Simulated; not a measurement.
# Rb2NaCrF6, r2SCAN: a self-consistent calculation at fixed positions

Program: an electronic-structure code (development build), plane waves with its own PAW datasets. The cell is a slab in vacuum. It was generated, and needn't be a real material.

## Input

Lengths are in Å, energies in eV and positions fractional. Keys for the starting density, mixing and convergence are left out.

```yaml
crystal:
  lattice:
    - [5.977449, 0.0, 0.0]
    - [-0.017243, -5.976054, 0.0]
    - [0.0, 0.0, 19.38917478]
  atoms:
    - { symbol: Rb, position: [0.127279, 0.406566, 0.4544595] }
    - { symbol: Rb, position: [0.628156, 0.881297, 0.43838895] }
    - { symbol: Na, position: [0.111353, 0.876129, 0.54936499] }
    - { symbol: Cr, position: [0.604566, 0.382881, 0.54721993] }
    - { symbol: F, position: [0.129078, 0.876402, 0.4450755] }
    - { symbol: F, position: [0.375913, 0.625046, 0.55186744] }
    - { symbol: F, position: [0.629218, 0.369936, 0.45296693] }
    - { symbol: F, position: [0.821604, 0.161304, 0.55960909] }
    - { symbol: F, position: [0.856566, 0.596798, 0.56161105] }
    - { symbol: F, position: [0.441855, 0.158214, 0.55543018] }
kpoints:
  mp_grid: { grid: [3, 3, 1], shift: [0.5, 0.5, 0.0] }
magnetization:
  spin_polarized: true
scf:
  occupations: { method: methfessel_paxton, width: 0.1895 }
hamiltonian:
  pseudopotentials: { kind: paw }
  xc: r2scan
efield:
  axis: 3
  dipole_correction: true
basis:
  ecutwfc: 500
```

## Result

- Free energy: -16296.3942 eV per cell, -1629.6394 eV per atom (its zero depends on the PAW datasets)
- Energy extrapolated to zero smearing: -16296.3942 eV per cell
- Valence electrons: 83
- k-points at the start of the run: 5
- Spin: collinear
- Total spin moment of the cell: about 3.0 μB

Electrons near each atom are the smooth valence density's integral over a sphere (radii in Å: Rb 1.40, Na 1.40, Cr 1.40, F 0.96). The spheres may overlap, only waves up to 11 Å⁻¹ are summed, and the values aren't ionic charges. The spin moments are the program's own, from other spheres that don't overlap.

| Atom | Electrons | Spin moment, μB |
|---|---|---|
| Rb 1 | 7.47 | 0.00 |
| Rb 2 | 7.44 | 0.00 |
| Na 3 | 8.48 | 0.00 |
| Cr 4 | 14.72 | 2.11 |
| F 5 | 6.71 | 0.00 |
| F 6 | 6.74 | 0.02 |
| F 7 | 6.76 | 0.02 |
| F 8 | 6.75 | 0.02 |
| F 9 | 6.73 | 0.03 |
| F 10 | 6.85 | 0.07 |

Long-wave Fourier components of the smooth valence density, as the integral over the cell of the density times exp(-iG·r), in electrons:

| h k l | d, Å | Re | Im |
|---|---|---|---|
| 0 0 1 | 19.389 | -77.6 | 6.51 |
| 0 0 2 | 9.695 | 62.7 | -12.2 |
| 0 0 3 | 6.463 | -41.1 | 16.5 |
| 1 0 0 | 5.977 | -7.13 | 6.36 |
| 0 1 0 | 5.976 | -6.71 | -4.34 |
| 1 0 1 | 5.712 | 4.50 | -7.44 |
| 1 0 -1 | 5.712 | 9.04 | -4.02 |
| 0 1 1 | 5.711 | 9.09 | 1.76 |
| 0 1 -1 | 5.711 | 4.04 | 6.83 |
| 1 0 2 | 5.088 | -1.62 | 7.31 |
| 1 0 -2 | 5.088 | -9.89 | 0.68 |
| 0 1 2 | 5.087 | -10.6 | 0.37 |
| 0 1 -2 | 5.087 | -1.65 | -8.62 |
| 0 0 4 | 4.847 | 16.8 | -18.8 |

This state isn't known to be the ground state.
